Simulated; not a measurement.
# Sr6Ga2N6, r2SCAN: a self-consistent calculation at fixed positions

Program: an electronic-structure code (development build), plane waves with its own PAW datasets. The cell is strained, with displaced atoms. It was generated, and needn't be a real material.

## Input

Lengths are in Å, energies in eV and positions fractional. Keys for the starting density, mixing and convergence are left out.

```yaml
crystal:
  lattice:
    - [7.710466, 0.115938, -0.096843]
    - [-3.754828, 6.399001, 0.057974]
    - [-0.069083, 0.007868, 5.601185]
  atoms:
    - { symbol: Sr, position: [0.362804, 0.285082, 0.251177] }
    - { symbol: Sr, position: [0.077692, 0.358659, 0.752871] }
    - { symbol: Sr, position: [0.712155, 0.072649, 0.251045] }
    - { symbol: Sr, position: [0.646252, 0.715917, 0.757729] }
    - { symbol: Sr, position: [0.926153, 0.645635, 0.248054] }
    - { symbol: Sr, position: [0.292137, 0.935105, 0.746658] }
    - { symbol: Ga, position: [0.333242, 0.663387, 0.251925] }
    - { symbol: Ga, position: [0.670464, 0.332031, 0.74306] }
    - { symbol: "N", position: [0.089822, 0.393857, 0.253344] }
    - { symbol: "N", position: [0.692347, 0.095065, 0.75173] }
    - { symbol: "N", position: [0.596718, 0.693304, 0.256566] }
    - { symbol: "N", position: [0.904348, 0.602896, 0.747788] }
    - { symbol: "N", position: [0.304804, 0.909352, 0.248936] }
    - { symbol: "N", position: [0.404656, 0.311851, 0.745171] }
kpoints:
  mp_grid: { grid: [3, 3, 3], shift: [0.5, 0.5, 0.5] }
magnetization:
  spin_polarized: false
scf:
  occupations: { method: fermi_dirac }
  lower_state_search: "off"
hamiltonian:
  pseudopotentials: { kind: paw }
  xc: r2scan
basis:
  ecutwfc: 500
```

## Result

- Free energy: -31231.0668 eV per cell, -2230.7905 eV per atom (its zero depends on the PAW datasets)
- Energy extrapolated to zero smearing: -31231.0666 eV per cell
- Valence electrons: 116
- k-points at the start of the run: 14
- Spin: not polarised

Electrons near each atom are the smooth valence density's integral over a sphere (radii in Å: Sr 1.40, Ga 1.40, N 1.02). The spheres may overlap, only waves up to 11 Å⁻¹ are summed, and the values aren't ionic charges.

| Atom | Electrons |
|---|---|
| Sr 1 | 8.11 |
| Sr 2 | 8.07 |
| Sr 3 | 8.11 |
| Sr 4 | 8.12 |
| Sr 5 | 8.08 |
| Sr 6 | 8.12 |
| Ga 7 | 12.75 |
| Ga 8 | 12.90 |
| N 9 | 4.73 |
| N 10 | 4.81 |
| N 11 | 4.76 |
| N 12 | 4.75 |
| N 13 | 4.75 |
| N 14 | 4.75 |

Long-wave Fourier components of the smooth valence density, as the integral over the cell of the density times exp(-iG·r), in electrons:

| h k l | d, Å | Re | Im |
|---|---|---|---|
| 1 0 0 | 6.708 | -14.7 | 0.45 |
| 1 -1 0 | 6.529 | -13.7 | -0.29 |
| 0 1 0 | 6.455 | -13.9 | -0.51 |
| 0 0 1 | 5.600 | -0.73 | -0.01 |
| 1 0 -1 | 4.342 | 18.7 | -0.01 |
| 1 -1 -1 | 4.300 | -17.6 | 0.72 |
| 1 0 1 | 4.257 | -17.8 | 0.14 |
| 0 1 1 | 4.237 | 18.3 | 0.57 |
| 0 1 -1 | 4.223 | -17.7 | 0.51 |
| 1 -1 1 | 4.203 | 18.2 | 0.26 |
| 2 -1 0 | 3.853 | -3.63 | -0.29 |
| 1 1 0 | 3.807 | -4.77 | 0.27 |
| 1 -2 0 | 3.709 | -4.80 | -1.59 |
| 2 0 0 | 3.354 | -15.3 | 0.43 |

This state isn't known to be the ground state.
